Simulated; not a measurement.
# Re2Li4O6, r2SCAN: a self-consistent calculation at fixed positions

Program: an electronic-structure code (development build), plane waves with its own PAW datasets. The cell is a slab in vacuum. It was generated, and needn't be a real material.

## Input

Lengths are in Å, energies in eV and positions fractional. Keys for the starting density, mixing and convergence are left out.

```yaml
crystal:
  lattice:
    - [5.055454, 0.0, 0.0]
    - [-2.663399, -4.358174, 0.0]
    - [0.0, 0.0, 21.23354436]
  atoms:
    - { symbol: Re, position: [0.196232, 0.774804, 0.53950623] }
    - { symbol: Re, position: [0.555998, 0.477918, 0.41767782] }
    - { symbol: Li, position: [0.871789, 0.087132, 0.51512588] }
    - { symbol: Li, position: [0.196773, 0.780909, 0.40030999] }
    - { symbol: Li, position: [0.837837, 0.074064, 0.40958967] }
    - { symbol: Li, position: [0.563361, 0.443958, 0.52278344] }
    - { symbol: O, position: [0.864961, 0.761702, 0.47340402] }
    - { symbol: O, position: [0.536341, 0.112901, 0.47778657] }
    - { symbol: O, position: [0.20825, 0.43317, 0.47028354] }
    - { symbol: O, position: [0.896284, 0.431522, 0.59969001] }
    - { symbol: O, position: [0.537213, 0.778384, 0.58510838] }
    - { symbol: O, position: [0.183739, 0.075031, 0.58086693] }
kpoints:
  mp_grid: { grid: [4, 4, 1], shift: [0.0, 0.5, 0.0] }
magnetization:
  spin_polarized: false
scf:
  occupations: { method: fermi_dirac, width: 0.0175 }
  lower_state_search: "off"
hamiltonian:
  pseudopotentials: { kind: paw }
  xc: r2scan
efield:
  axis: 3
  dipole_correction: true
  amplitude: -0.047
basis:
  ecutwfc: 500
```

## Result

- Free energy: -25987.2429 eV per cell, -2165.6036 eV per atom (its zero depends on the PAW datasets)
- Energy extrapolated to zero smearing: -25987.2419 eV per cell
- Valence electrons: 78
- k-points at the start of the run: 8
- Spin: not polarised

Electrons near each atom are the smooth valence density's integral over a sphere (radii in Å: Re 1.40, Li 1.40, O 0.95). The spheres may overlap, only waves up to 11 Å⁻¹ are summed, and the values aren't ionic charges.

| Atom | Electrons |
|---|---|
| Re 1 | 13.91 |
| Re 2 | 13.78 |
| Li 3 | 3.90 |
| Li 4 | 2.66 |
| Li 5 | 2.87 |
| Li 6 | 4.13 |
| O 7 | 5.81 |
| O 8 | 5.69 |
| O 9 | 5.69 |
| O 10 | 5.40 |
| O 11 | 5.50 |
| O 12 | 5.63 |

Long-wave Fourier components of the smooth valence density, as the integral over the cell of the density times exp(-iG·r), in electrons:

| h k l | d, Å | Re | Im |
|---|---|---|---|
| 0 0 1 | 21.233 | -70.6 | 0.33 |
| 0 0 2 | 10.617 | 51.4 | -0.83 |
| 0 0 3 | 7.078 | -26.9 | 1.23 |
| 0 0 4 | 5.308 | 4.76 | -0.99 |
| 1 -1 0 | 4.432 | 0.30 | -8.13 |
| 0 1 0 | 4.358 | -6.56 | 8.54 |
| 1 -1 1 | 4.338 | -1.04 | 0.54 |
| 1 -1 -1 | 4.338 | 1.09 | 14.4 |
| 1 0 0 | 4.314 | -4.71 | -4.12 |
| 0 1 1 | 4.269 | 2.75 | -3.52 |
| 0 1 -1 | 4.269 | 7.71 | -12.5 |
| 0 0 5 | 4.247 | 9.70 | -0.14 |
| 1 0 1 | 4.227 | 7.62 | 9.90 |
| 1 0 -1 | 4.227 | 0.45 | -1.18 |

This state isn't known to be the ground state.
